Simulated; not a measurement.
# Cs2SbAgCl6, a composed functional: a self-consistent calculation at fixed positions

Program: an electronic-structure code (development build), plane waves with its own PAW datasets. The cell matches entry 1546185 of the Crystallography Open Database, at 0.971 times its volume per atom.

## Input

Lengths are in Å, energies in eV and positions fractional. Keys for the starting density, mixing and convergence are left out.

```yaml
crystal:
  lattice:
    - [0.0, 5.279446, 5.279446]
    - [5.279446, 0.0, 5.279446]
    - [5.279446, 5.279446, 0.0]
  atoms:
    - { symbol: Cs, position: [0.25, 0.25, 0.25] }
    - { symbol: Cs, position: [0.75, 0.75, 0.75] }
    - { symbol: Sb, position: [0.0, 0.0, 0.0] }
    - { symbol: Ag, position: [0.5, 0.5, 0.5] }
    - { symbol: Cl, position: [0.75373, 0.24627, 0.24627] }
    - { symbol: Cl, position: [0.24627, 0.75373, 0.24627] }
    - { symbol: Cl, position: [0.24627, 0.75373, 0.75373] }
    - { symbol: Cl, position: [0.75373, 0.24627, 0.75373] }
    - { symbol: Cl, position: [0.24627, 0.24627, 0.75373] }
    - { symbol: Cl, position: [0.75373, 0.75373, 0.24627] }
kpoints:
  mp_grid: { grid: [3, 3, 3], shift: [0.0, 0.0, 0.0] }
magnetization:
  spin_polarized: false
scf:
  occupations: { method: methfessel_paxton, width: 0.1134 }
  lower_state_search: "off"
hamiltonian:
  pseudopotentials: { kind: paw }
  xc: { exchange: b88, correlation: lda }
total_charge: -1
basis:
  ecutwfc: 420
```

## Result

- Free energy: -32354.4844 eV per cell, -3235.4484 eV per atom (its zero depends on the PAW datasets)
- Energy extrapolated to zero smearing: -32354.4811 eV per cell
- Valence electrons: 95
- k-points at the start of the run: 4
- Spin: not polarised

Electrons near each atom are the smooth valence density's integral over a sphere (radii in Å: Cs 1.40, Sb 1.40, Ag 1.40, Cl 1.28). The spheres may overlap, only waves up to 11 Å⁻¹ are summed, and the values aren't ionic charges.

| Atom | Electrons |
|---|---|
| Cs 1 | 6.71 |
| Cs 2 | 6.71 |
| Sb 3 | 13.09 |
| Ag 4 | 18.05 |
| Cl 5 | 6.30 |
| Cl 6 | 6.30 |
| Cl 7 | 6.30 |
| Cl 8 | 6.30 |
| Cl 9 | 6.30 |
| Cl 10 | 6.30 |

Long-wave Fourier components of the smooth valence density, as its integral over the cell times exp(-iG·r), in electrons:

| h k l | d, Å | Re | Im |
|---|---|---|---|
| 0 0 1 | 6.096 | -3.46 | 0.00 |
| 0 1 0 | 6.096 | -3.46 | 0.00 |
| 1 0 0 | 6.096 | -3.46 | 0.00 |
| 1 1 1 | 6.096 | -3.46 | 0.00 |
| 0 1 1 | 5.279 | 28.1 | 0.00 |
| 1 0 1 | 5.279 | 28.1 | 0.00 |
| 1 1 0 | 5.279 | 28.1 | 0.00 |
| 0 1 -1 | 3.733 | 24.1 | 0.00 |
| 1 0 -1 | 3.733 | 24.1 | 0.00 |
| 1 1 2 | 3.733 | 24.1 | 0.00 |
| 1 -1 0 | 3.733 | 24.1 | 0.00 |
| 1 2 1 | 3.733 | 24.1 | 0.00 |
| 2 1 1 | 3.733 | 24.1 | 0.00 |
| 0 1 2 | 3.184 | -4.15 | 0.00 |

This state isn't known to be the ground state.
